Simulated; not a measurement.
# O2GaEu, r2SCANh: a self-consistent calculation at fixed positions

Program: an electronic-structure code (development build), plane waves with its own PAW datasets. The cell is a known structure type with other elements put in, then strained and with its atoms displaced. It was generated, and needn't be a real material.

## Input

Lengths are in Å, energies in eV and positions fractional. Keys for the starting density, mixing and convergence are left out.

```yaml
crystal:
  lattice:
    - [3.246738, -0.173726, -0.020851]
    - [-1.77382, 2.896372, 0.071593]
    - [-1.708054, 1.140351, 5.582726]
  atoms:
    - { symbol: O, position: [0.185419, 0.712544, 0.717697], spin: 0.0 }
    - { symbol: O, position: [0.758729, 0.211141, 0.299661], spin: 0.0 }
    - { symbol: Ga, position: [0.509841, 0.49019, 0.488813], spin: 0.0 }
    - { symbol: Eu, position: [0.996367, 0.992422, 0.989415], spin: 7.0 }
kpoints:
  mp_grid: { grid: [4, 4, 2], shift: [0, 0, 0] }
magnetization:
  spin_polarized: true
scf:
  occupations: { method: fermi_dirac }
hamiltonian:
  pseudopotentials: { kind: paw }
  xc: r2scanh
basis:
  ecutwfc: 500
```

## Result

The hybrid ran on the mesh above. Its free energy and density were then corrected to a 7×7×3 mesh, by adding the change that an r2SCAN run showed between the two meshes.

- Free energy: -13707.4130 eV per cell, -3426.8532 eV per atom (its zero depends on the PAW datasets)
- Valence electrons: 42
- k-points at the start of the run: 20
- Spin: collinear
- Total spin moment of the cell: about 7.3 μB

Electrons near each atom are the smooth valence density's integral over a sphere (radii in Å: O 0.95, Ga 1.40, Eu 1.40). The spheres may overlap, only waves up to 11 Å⁻¹ are summed, and the values aren't ionic charges. The spin moments are the program's own, from other spheres that don't overlap.

| Atom | Electrons | Spin moment, μB |
|---|---|---|
| O 1 | 5.73 | -0.02 |
| O 2 | 5.71 | 0.00 |
| Ga 3 | 12.09 | 0.00 |
| Eu 4 | 15.13 | 6.64 |

Long-wave Fourier components of the smooth valence density, as its integral over the cell times exp(-iG·r), in electrons:

| h k l | d, Å | Re | Im |
|---|---|---|---|
| 0 0 1 | 5.548 | -0.15 | 0.29 |
| 1 -1 -1 | 2.908 | 1.01 | 0.85 |
| 0 0 2 | 2.774 | 10.2 | 3.23 |
| 1 -1 0 | 2.744 | 9.30 | -0.75 |
| 0 1 0 | 2.738 | 0.45 | -0.08 |
| 0 1 1 | 2.684 | 9.21 | 0.64 |
| 1 0 0 | 2.649 | 2.14 | 1.03 |
| 1 0 -1 | 2.540 | 8.68 | -3.27 |
| 1 -1 -2 | 2.435 | 23.0 | -3.01 |
| 0 1 -1 | 2.277 | 21.6 | 1.82 |
| 1 0 1 | 2.265 | 21.1 | 1.49 |
| 0 1 2 | 2.186 | 2.80 | 0.15 |
| 1 -1 1 | 2.170 | 2.60 | 0.27 |
| 1 0 -2 | 2.074 | 1.00 | 1.28 |

This state isn't known to be the ground state.
